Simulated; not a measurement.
# Sn2Hg2S8Li4, a composed functional: a self-consistent calculation at fixed positions

Program: an electronic-structure code (development build), plane waves with its own PAW datasets. The cell is a known structure type with other elements put in, at an estimated volume. It was generated, and needn't be a real material.

## Input

Lengths are in Å, energies in eV and positions fractional. Keys for the starting density, mixing and convergence are left out.

```yaml
crystal:
  lattice:
    - [7.950619, 0.0, 0.0]
    - [0.0, 6.964125, 0.0]
    - [0.0, 0.0, 6.484619]
  atoms:
    - { symbol: Sn, position: [0.5, 0.16993, 0.80797] }
    - { symbol: Sn, position: [0.0, 0.83007, 0.30797] }
    - { symbol: Hg, position: [0.5, 0.84284, 0.30459] }
    - { symbol: Hg, position: [0.0, 0.15716, 0.80459] }
    - { symbol: S, position: [0.5, 0.18476, 0.1754] }
    - { symbol: S, position: [0.0, 0.81524, 0.6754] }
    - { symbol: S, position: [0.5, 0.84406, 0.6973] }
    - { symbol: S, position: [0.0, 0.15594, 0.1973] }
    - { symbol: S, position: [0.25928, 0.3368, 0.6806] }
    - { symbol: S, position: [0.24072, 0.6632, 0.1806] }
    - { symbol: S, position: [0.74072, 0.3368, 0.6806] }
    - { symbol: S, position: [0.75928, 0.6632, 0.1806] }
    - { symbol: Li, position: [0.2453, 0.3324, 0.304] }
    - { symbol: Li, position: [0.2547, 0.6676, 0.804] }
    - { symbol: Li, position: [0.7547, 0.3324, 0.304] }
    - { symbol: Li, position: [0.7453, 0.6676, 0.804] }
kpoints:
  mp_grid: { grid: [3, 3, 3], shift: [0.5, 0.0, 0.5] }
magnetization:
  spin_polarized: false
scf:
  occupations: { method: fermi_dirac }
  lower_state_search: "off"
hamiltonian:
  pseudopotentials: { kind: paw }
  xc:
    exchange: { pbe: { weight: 1.0, kappa: 0.968, mu: 0.1841 } }
    correlation: { pbe: { weight: 1.0, beta: 0.0565 } }
basis:
  ecutwfc: 420
```

## Result

- Free energy: -47538.6175 eV per cell, -2971.1636 eV per atom (its zero depends on the PAW datasets)
- Energy extrapolated to zero smearing: -47538.6175 eV per cell
- Valence electrons: 128
- k-points at the start of the run: 8
- Spin: not polarised

Electrons near each atom are the smooth valence density's integral over a sphere (radii in Å: Sn 1.40, Hg 1.40, S 1.32, Li 1.40). The spheres may overlap, only waves up to 11 Å⁻¹ are summed, and the values aren't ionic charges.

| Atom | Electrons |
|---|---|
| Sn 1 | 12.43 |
| Sn 2 | 12.43 |
| Hg 3 | 18.61 |
| Hg 4 | 18.61 |
| S 5 | 5.39 |
| S 6 | 5.39 |
| S 7 | 5.39 |
| S 8 | 5.39 |
| S 9 | 5.38 |
| S 10 | 5.38 |
| S 11 | 5.38 |
| S 12 | 5.38 |
| Li 13 | 2.88 |
| Li 14 | 2.88 |
| Li 15 | 2.88 |
| Li 16 | 2.88 |

Long-wave Fourier components of the smooth valence density, as its integral over the cell times exp(-iG·r), in electrons:

| h k l | d, Å | Re | Im |
|---|---|---|---|
| 0 1 0 | 6.964 | 25.8 | 0.00 |
| 1 1 0 | 5.239 | 0.00 | -6.94 |
| 1 -1 0 | 5.239 | 0.00 | 6.94 |
| 1 0 1 | 5.025 | 2.51 | 8.93 |
| 1 0 -1 | 5.025 | 2.51 | -8.93 |
| 0 1 1 | 4.746 | 35.0 | -12.9 |
| 0 1 -1 | 4.746 | -35.0 | -12.9 |
| 1 1 1 | 4.075 | 1.99 | 5.99 |
| 1 1 -1 | 4.075 | 1.99 | -5.99 |
| 1 -1 1 | 4.075 | 1.99 | 5.99 |
| 1 -1 -1 | 4.075 | 1.99 | -5.99 |
| 2 0 0 | 3.975 | 40.9 | 0.00 |
| 0 2 0 | 3.482 | -37.9 | 0.00 |
| 2 1 0 | 3.452 | 40.9 | 0.00 |

This state isn't known to be the ground state.
